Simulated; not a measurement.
# Sn2Ge2Ni3, PBE: a self-consistent calculation at fixed positions

Program: an electronic-structure code (development build), plane waves with its own PAW datasets. The cell is a known structure type with other elements put in, at an estimated volume. It was generated, and needn't be a real material.

## Input

Lengths are in Å, energies in eV and positions fractional. Keys for the starting density, mixing and convergence are left out.

```yaml
crystal:
  lattice:
    - [5.305102, 0.0, 0.0]
    - [2.597841, 4.625511, 0.0]
    - [2.597841, 1.520485, 4.368463]
  atoms:
    - { symbol: Sn, position: [0.5, 0.5, 0.5] }
    - { symbol: Ge, position: [0.215, 0.215, 0.215] }
    - { symbol: Ge, position: [0.785, 0.785, 0.785] }
    - { symbol: Sn, position: [0.0, 0.0, 0.0] }
    - { symbol: Ni, position: [0.0, 0.5, 0.5] }
    - { symbol: Ni, position: [0.5, 0.0, 0.5] }
    - { symbol: Ni, position: [0.5, 0.5, 0.0] }
kpoints:
  mp_grid: { grid: [4, 4, 4], shift: [0.5, 0.5, 0.5] }
magnetization:
  spin_polarized: false
scf:
  occupations: { method: cold, width: 0.0368 }
  lower_state_search: "off"
hamiltonian:
  pseudopotentials: { kind: paw }
  xc: pbe
basis:
  ecutwfc: 420
```

## Result

- Free energy: -38157.0195 eV per cell, -5451.0028 eV per atom (its zero depends on the PAW datasets)
- Energy extrapolated to zero smearing: -38157.0194 eV per cell
- Valence electrons: 110
- k-points at the start of the run: 10
- Spin: not polarised

Electrons near each atom are the smooth valence density's integral over a sphere (radii in Å: Sn 1.40, Ge 1.40, Ni 1.38). The spheres may overlap, only waves up to 11 Å⁻¹ are summed, and the values aren't ionic charges.

| Atom | Electrons |
|---|---|
| Sn 1 | 12.41 |
| Ge 2 | 13.47 |
| Ge 3 | 13.47 |
| Sn 4 | 12.36 |
| Ni 5 | 18.21 |
| Ni 6 | 18.21 |
| Ni 7 | 18.21 |

Long-wave Fourier components of the smooth valence density, as its integral over the cell times exp(-iG·r), in electrons:

| h k l | d, Å | Re | Im |
|---|---|---|---|
| 0 0 1 | 4.369 | -10.6 | 0.00 |
| 0 1 0 | 4.369 | -10.6 | 0.00 |
| 1 0 0 | 4.369 | -10.6 | 0.00 |
| 1 1 1 | 4.309 | 32.8 | 0.00 |
| 0 1 1 | 3.770 | -15.3 | 0.00 |
| 1 0 1 | 3.770 | -15.3 | 0.00 |
| 1 1 0 | 3.770 | -15.3 | 0.00 |
| 0 1 -1 | 2.680 | 19.8 | 0.00 |
| 1 0 -1 | 2.680 | 19.8 | 0.00 |
| 1 -1 0 | 2.680 | 19.8 | 0.00 |
| 1 1 2 | 2.652 | 13.1 | 0.00 |
| 1 2 1 | 2.652 | 13.1 | 0.00 |
| 2 1 1 | 2.652 | 13.1 | 0.00 |
| 1 -1 1 | 2.284 | 38.4 | 0.00 |

This state isn't known to be the ground state.
